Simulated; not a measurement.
# Os2O4, PBE +U: a self-consistent calculation at fixed positions

Program: an electronic-structure code (development build), plane waves with its own PAW datasets. The cell is a known structure type with other elements put in, at an estimated volume. It was generated, and needn't be a real material.

## Input

Lengths are in Å, energies in eV and positions fractional. Keys for the starting density, mixing and convergence are left out.

```yaml
crystal:
  lattice:
    - [4.73037553, 0.0, 0.0]
    - [0.0, 4.73037553, 0.0]
    - [0.0, 0.0, 3.10952029]
  atoms:
    - { symbol: Os, position: [0.0, 0.0, 0.0], spin: 4.0 }
    - { symbol: Os, position: [0.5, 0.5, 0.5], spin: 4.0 }
    - { symbol: O, position: [0.304, 0.304, 0.0] }
    - { symbol: O, position: [0.696, 0.696, 0.0] }
    - { symbol: O, position: [0.804, 0.196, 0.5] }
    - { symbol: O, position: [0.196, 0.804, 0.5] }
kpoints:
  mp_grid: { grid: [4, 4, 6], shift: [0.5, 0.5, 0.0] }
magnetization:
  spin_polarized: true
scf:
  occupations: { method: fermi_dirac }
hamiltonian:
  pseudopotentials: { kind: paw }
  xc: pbe
  hubbard:
    projectors: all-electron-ortho-atomic
    sites: [{ species: Os, l: d, u_eff: 2.99 }]
basis:
  ecutwfc: 420
```

## Result

- Free energy: -25028.9019 eV per cell, -4171.4836 eV per atom (its zero depends on the PAW datasets)
- Energy extrapolated to zero smearing: -25028.8984 eV per cell
- Valence electrons: 56
- k-points at the start of the run: 48 (the crystal's symmetry wasn't imposed)
- Spin: collinear
- Total spin moment of the cell: about 0.0 μB

Electrons near each atom are the smooth valence density's integral over a sphere (radii in Å: Os 1.40, O 0.95). The spheres may overlap, only waves up to 11 Å⁻¹ are summed, and the values aren't ionic charges. The spin moments are the program's own, from other spheres that don't overlap.

| Atom | Electrons | Spin moment, μB |
|---|---|---|
| Os 1 | 15.06 | 0.93 |
| Os 2 | 15.06 | -0.93 |
| O 3 | 5.74 | -0.03 |
| O 4 | 5.74 | -0.03 |
| O 5 | 5.74 | 0.03 |
| O 6 | 5.74 | 0.03 |

Long-wave Fourier components of the smooth valence density, as its integral over the cell times exp(-iG·r), in electrons:

| h k l | d, Å | Re | Im |
|---|---|---|---|
| 1 1 0 | 3.345 | 21.7 | 0.00 |
| 1 -1 0 | 3.345 | 21.7 | 0.00 |
| 0 1 1 | 2.598 | 9.93 | 0.00 |
| 0 1 -1 | 2.598 | 9.93 | 0.00 |
| 1 0 1 | 2.598 | 9.93 | 0.00 |
| 1 0 -1 | 2.598 | 9.93 | 0.00 |
| 0 2 0 | 2.365 | 2.22 | 0.00 |
| 2 0 0 | 2.365 | 2.22 | 0.00 |
| 1 1 1 | 2.277 | -12.4 | 0.00 |
| 1 1 -1 | 2.277 | -12.4 | 0.00 |
| 1 -1 1 | 2.277 | 12.4 | 0.00 |
| 1 -1 -1 | 2.277 | 12.4 | 0.00 |
| 1 2 0 | 2.115 | 7.85 | 0.00 |
| 1 -2 0 | 2.115 | -7.85 | 0.00 |

This state isn't known to be the ground state.
